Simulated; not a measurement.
# NiSi3P4, PBEsol with spin-orbit coupling: a self-consistent calculation at fixed positions

Program: an electronic-structure code (development build), plane waves with its own PAW datasets. The cell is strained, with displaced atoms. It was generated, and needn't be a real material.

## Input

Lengths are in Å, energies in eV and positions fractional. Keys for the starting density, mixing and convergence are left out.

```yaml
crystal:
  lattice:
    - [-0.14537, 4.869317, -0.13753]
    - [5.039536, -0.14537, 0.029398]
    - [2.417599, 2.499909, -5.152796]
  atoms:
    - { symbol: Ni, position: [0.991862, 0.99608, 0.009244], spin: 2, spin_axis: [0.3889, 0.40214, -0.82888] }
    - { symbol: Si, position: [0.496862, 0.499959, 0.992556] }
    - { symbol: P, position: [0.642123, 0.125675, 0.231682] }
    - { symbol: P, position: [0.866065, 0.882448, 0.762022] }
    - { symbol: P, position: [0.12843, 0.638339, 0.238668] }
    - { symbol: P, position: [0.354799, 0.364347, 0.762232] }
    - { symbol: Si, position: [0.248325, 0.756366, 0.510626] }
    - { symbol: Si, position: [0.753763, 0.246978, 0.484686] }
kpoints:
  mp_grid: { grid: [4, 4, 4], shift: [0.5, 0.0, 0.5] }
magnetization:
  noncollinear: true
  spin_orbit: true
scf:
  occupations: { method: fermi_dirac }
hamiltonian:
  pseudopotentials: { kind: paw_fr }
  xc: pbesol
basis:
  ecutwfc: 420
```

## Result

- Free energy: -10631.1444 eV per cell, -1328.8930 eV per atom (its zero depends on the PAW datasets)
- Energy extrapolated to zero smearing: -10631.1332 eV per cell
- Valence electrons: 50
- k-points at the start of the run: 64
- Spin: spinor wavefunctions, with every site's spin moment under 0.01 μB

Electrons near each atom are the smooth valence density's integral over a sphere (radii in Å: Ni 1.38, Si 1.40, P 1.39). The spheres may overlap, only waves up to 11 Å⁻¹ are summed, and the values aren't ionic charges.

| Atom | Electrons |
|---|---|
| Ni 1 | 18.70 |
| Si 2 | 4.11 |
| P 3 | 5.38 |
| P 4 | 5.23 |
| P 5 | 5.15 |
| P 6 | 5.26 |
| Si 7 | 3.92 |
| Si 8 | 3.94 |

Long-wave Fourier components of the smooth valence density, as its integral over the cell times exp(-iG·r), in electrons:

| h k l | d, Å | Re | Im |
|---|---|---|---|
| 0 0 1 | 5.093 | 14.9 | -0.90 |
| 0 1 0 | 4.529 | 14.1 | 0.33 |
| 0 1 1 | 4.496 | 13.6 | -0.66 |
| 1 0 1 | 4.481 | 14.1 | -0.21 |
| 1 0 0 | 4.294 | 13.9 | 0.81 |
| 1 -1 0 | 3.602 | 13.2 | 0.92 |
| 1 1 1 | 3.398 | 13.1 | 0.19 |
| 1 -1 1 | 3.008 | 16.7 | 7.06 |
| 1 -1 -1 | 2.877 | 16.3 | -5.42 |
| 1 1 2 | 2.869 | 16.2 | -6.93 |
| 1 0 2 | 2.857 | 12.1 | -0.94 |
| 0 1 -1 | 2.827 | 12.3 | 1.05 |
| 0 1 2 | 2.803 | 12.4 | -1.34 |
| 1 1 0 | 2.785 | 15.6 | 6.95 |

This state isn't known to be the ground state.
